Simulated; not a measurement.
# NaRb3Be2H8, r2SCAN: a self-consistent calculation at fixed positions

Program: an electronic-structure code (development build), plane waves with its own PAW datasets. The cell is a known structure type with other elements put in, then strained and with its atoms displaced. It was generated, and needn't be a real material.

## Input

Lengths are in Å, energies in eV and positions fractional. Keys for the starting density, mixing and convergence are left out.

```yaml
crystal:
  lattice:
    - [5.717118, 0.028381, 0.003869]
    - [-2.833981, 4.852918, 0.004305]
    - [0.005036, 0.009378, 7.441235]
  atoms:
    - { symbol: Na, position: [0.007299, 0.992286, 0.992635] }
    - { symbol: Rb, position: [0.99128, 0.003323, 0.499106] }
    - { symbol: Rb, position: [0.323232, 0.658311, 0.142511] }
    - { symbol: Rb, position: [0.673649, 0.336309, 0.847163] }
    - { symbol: Be, position: [0.328744, 0.658853, 0.745316] }
    - { symbol: Be, position: [0.671651, 0.323351, 0.255902] }
    - { symbol: H, position: [0.333521, 0.674219, 0.54251] }
    - { symbol: H, position: [0.665955, 0.335712, 0.458691] }
    - { symbol: H, position: [0.183031, 0.809578, 0.829813] }
    - { symbol: H, position: [0.186307, 0.374051, 0.829334] }
    - { symbol: H, position: [0.618723, 0.810736, 0.823567] }
    - { symbol: H, position: [0.815415, 0.182285, 0.176144] }
    - { symbol: H, position: [0.375204, 0.188797, 0.175258] }
    - { symbol: H, position: [0.814381, 0.619413, 0.173758] }
kpoints:
  mp_grid: { grid: [4, 4, 3], shift: [0.5, 0.0, 0.5] }
magnetization:
  spin_polarized: false
scf:
  occupations: { method: fermi_dirac }
  lower_state_search: "off"
hamiltonian:
  pseudopotentials: { kind: paw }
  xc: r2scan
basis:
  ecutwfc: 500
```

## Result

- Free energy: -11641.0918 eV per cell, -831.5066 eV per atom (its zero depends on the PAW datasets)
- Energy extrapolated to zero smearing: -11641.0918 eV per cell
- Valence electrons: 48
- k-points at the start of the run: 24
- Spin: not polarised

Electrons near each atom are the smooth valence density's integral over a sphere (radii in Å: Na 1.40, Rb 1.40, Be 1.31, H 0.66). The spheres may overlap, only waves up to 11 Å⁻¹ are summed, and the values aren't ionic charges.

| Atom | Electrons |
|---|---|
| Na 1 | 8.32 |
| Rb 2 | 7.45 |
| Rb 3 | 7.51 |
| Rb 4 | 7.50 |
| Be 5 | 2.16 |
| Be 6 | 2.13 |
| H 7 | 0.66 |
| H 8 | 0.67 |
| H 9 | 0.69 |
| H 10 | 0.70 |
| H 11 | 0.69 |
| H 12 | 0.69 |
| H 13 | 0.68 |
| H 14 | 0.68 |

Long-wave Fourier components of the smooth valence density, as its integral over the cell times exp(-iG·r), in electrons:

| h k l | d, Å | Re | Im |
|---|---|---|---|
| 0 0 1 | 7.441 | 10.6 | 0.61 |
| 1 0 0 | 4.951 | 6.25 | -0.09 |
| 1 -1 0 | 4.908 | 5.19 | -0.15 |
| 0 1 0 | 4.867 | 5.18 | 0.10 |
| 1 0 1 | 4.127 | -4.44 | -0.93 |
| 1 0 -1 | 4.117 | 3.64 | -1.11 |
| 1 -1 -1 | 4.097 | -4.67 | -1.02 |
| 1 -1 1 | 4.097 | 2.96 | -0.62 |
| 0 1 1 | 4.078 | 2.59 | 0.90 |
| 0 1 -1 | 4.068 | -4.56 | 0.44 |
| 0 0 2 | 3.721 | 6.28 | 0.57 |
| 1 0 2 | 2.978 | 5.23 | 0.09 |
| 1 0 -2 | 2.971 | 17.8 | -1.25 |
| 1 -1 -2 | 2.965 | 5.50 | -0.66 |

This state isn't known to be the ground state.
